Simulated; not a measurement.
# YbAg2In, PBE: a self-consistent calculation at fixed positions

Program: an electronic-structure code (development build), plane waves with its own PAW datasets. The cell is a known structure type with other elements put in, then strained and with its atoms displaced. It was generated, and needn't be a real material.

## Input

Lengths are in Å, energies in eV and positions fractional. Keys for the starting density, mixing and convergence are left out.

```yaml
crystal:
  lattice:
    - [-0.0495, 3.445027, 3.544539]
    - [3.449628, -0.058796, 3.553836]
    - [3.469456, 3.474151, -0.078624]
  atoms:
    - { symbol: Yb, position: [0.017395, 0.969853, 0.991015] }
    - { symbol: Ag, position: [0.289828, 0.212744, 0.29474] }
    - { symbol: Ag, position: [0.74972, 0.758359, 0.768627] }
    - { symbol: In, position: [0.492302, 0.510429, 0.485983] }
kpoints:
  mp_grid: { grid: [5, 5, 5], shift: [0.0, 0.5, 0.0] }
magnetization:
  spin_polarized: false
scf:
  occupations: { method: fermi_dirac }
  lower_state_search: "off"
hamiltonian:
  pseudopotentials: { kind: paw }
  xc: pbe
basis:
  ecutwfc: 420
```

## Result

- Free energy: -34575.0055 eV per cell, -8643.7514 eV per atom (its zero depends on the PAW datasets)
- Energy extrapolated to zero smearing: -34574.9329 eV per cell
- Valence electrons: 75
- k-points at the start of the run: 63
- Spin: not polarised

Electrons near each atom are the smooth valence density's integral over a sphere (radii in Å: Yb 1.40, Ag 1.40, In 1.40). The spheres may overlap, only waves up to 11 Å⁻¹ are summed, and the values aren't ionic charges.

| Atom | Electrons |
|---|---|
| Yb 1 | 22.07 |
| Ag 2 | 18.11 |
| Ag 3 | 18.09 |
| In 4 | 11.47 |

Long-wave Fourier components of the smooth valence density, as its integral over the cell times exp(-iG·r), in electrons:

| h k l | d, Å | Re | Im |
|---|---|---|---|
| 0 0 1 | 4.112 | 7.20 | 0.75 |
| 0 1 0 | 4.082 | 13.6 | 4.61 |
| 1 0 0 | 4.068 | 5.74 | -2.06 |
| 1 1 1 | 3.993 | 11.3 | 1.48 |
| 1 1 0 | 3.587 | -1.59 | 2.25 |
| 1 0 1 | 3.488 | 0.38 | 8.90 |
| 0 1 1 | 3.484 | -1.86 | 7.55 |
| 0 1 -1 | 2.533 | 41.3 | 7.07 |
| 1 0 -1 | 2.524 | 42.5 | -1.03 |
| 1 -1 0 | 2.476 | 40.1 | -7.95 |
| 1 2 1 | 2.475 | 40.9 | 1.64 |
| 2 1 1 | 2.470 | 40.2 | -6.20 |
| 1 1 2 | 2.454 | 39.1 | -5.07 |
| 1 1 -1 | 2.177 | 9.52 | 1.18 |

This state isn't known to be the ground state.
